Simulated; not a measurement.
# K2CdSe2O5, PBE: a self-consistent calculation at fixed positions

Program: an electronic-structure code (development build), plane waves with its own PAW datasets. The cell is a crystal's, with a point defect. It was generated, and needn't be a real material.

## Input

Lengths are in Å, energies in eV and positions fractional. Keys for the starting density, mixing and convergence are left out.

```yaml
crystal:
  lattice:
    - [5.805103, 0.026427, 0.081572]
    - [-2.879665, 4.852909, 0.003318]
    - [0.075172, -3.187621, 6.021926]
  atoms:
    - { symbol: K, position: [0.799986, 0.615059, 0.412761] }
    - { symbol: K, position: [0.195018, 0.388413, 0.584265] }
    - { symbol: Cd, position: [0.001098, 0.008994, 0.000369] }
    - { symbol: Se, position: [0.630743, 0.248632, 0.868588] }
    - { symbol: Se, position: [0.384506, 0.75671, 0.127551] }
    - { symbol: O, position: [0.732315, 0.013321, 0.758616] }
    - { symbol: O, position: [0.277716, 0.026733, 0.765724] }
    - { symbol: O, position: [0.261119, 0.981355, 0.237899] }
    - { symbol: O, position: [0.730725, 0.980025, 0.229646] }
    - { symbol: O, position: [0.262092, 0.521864, 0.244603] }
kpoints:
  mp_grid: { grid: [4, 4, 3], shift: [0.0, 0.5, 0.5] }
magnetization:
  spin_polarized: false
scf:
  occupations: { method: fermi_dirac }
  lower_state_search: "off"
hamiltonian:
  pseudopotentials: { kind: paw }
  xc: pbe
basis:
  ecutwfc: 420
```

## Result

- Free energy: -25103.7052 eV per cell, -2510.3705 eV per atom (its zero depends on the PAW datasets)
- Energy extrapolated to zero smearing: -25103.7048 eV per cell
- Valence electrons: 100
- k-points at the start of the run: 24
- Spin: not polarised

Electrons near each atom are the smooth valence density's integral over a sphere (radii in Å: K 1.40, Cd 1.40, Se 1.40, O 0.95). The spheres may overlap, only waves up to 11 Å⁻¹ are summed, and the values aren't ionic charges.

| Atom | Electrons |
|---|---|
| K 1 | 7.85 |
| K 2 | 7.86 |
| Cd 3 | 18.72 |
| Se 4 | 16.41 |
| Se 5 | 17.07 |
| O 6 | 5.84 |
| O 7 | 5.71 |
| O 8 | 5.77 |
| O 9 | 5.76 |
| O 10 | 5.79 |

Long-wave Fourier components of the smooth valence density, as its integral over the cell times exp(-iG·r), in electrons:

| h k l | d, Å | Re | Im |
|---|---|---|---|
| 0 0 1 | 6.049 | 26.6 | -5.44 |
| 1 0 0 | 4.867 | -0.81 | -4.41 |
| 1 -1 0 | 4.770 | 0.39 | 6.75 |
| 0 1 -1 | 4.678 | 0.46 | -5.88 |
| 1 -1 1 | 4.384 | 11.4 | 0.66 |
| 0 1 0 | 4.321 | 22.5 | -0.30 |
| 1 0 -1 | 4.319 | 11.7 | -0.03 |
| 1 0 1 | 3.420 | -11.3 | 0.61 |
| 1 -1 -1 | 3.324 | -11.6 | 1.65 |
| 0 1 -2 | 3.288 | -19.9 | -0.14 |
| 0 0 2 | 3.024 | -4.89 | -0.67 |
| 1 -1 2 | 2.952 | 41.6 | -3.30 |
| 0 1 1 | 2.935 | 42.5 | 3.43 |
| 2 -1 0 | 2.901 | 31.2 | -0.69 |

This state isn't known to be the ground state.
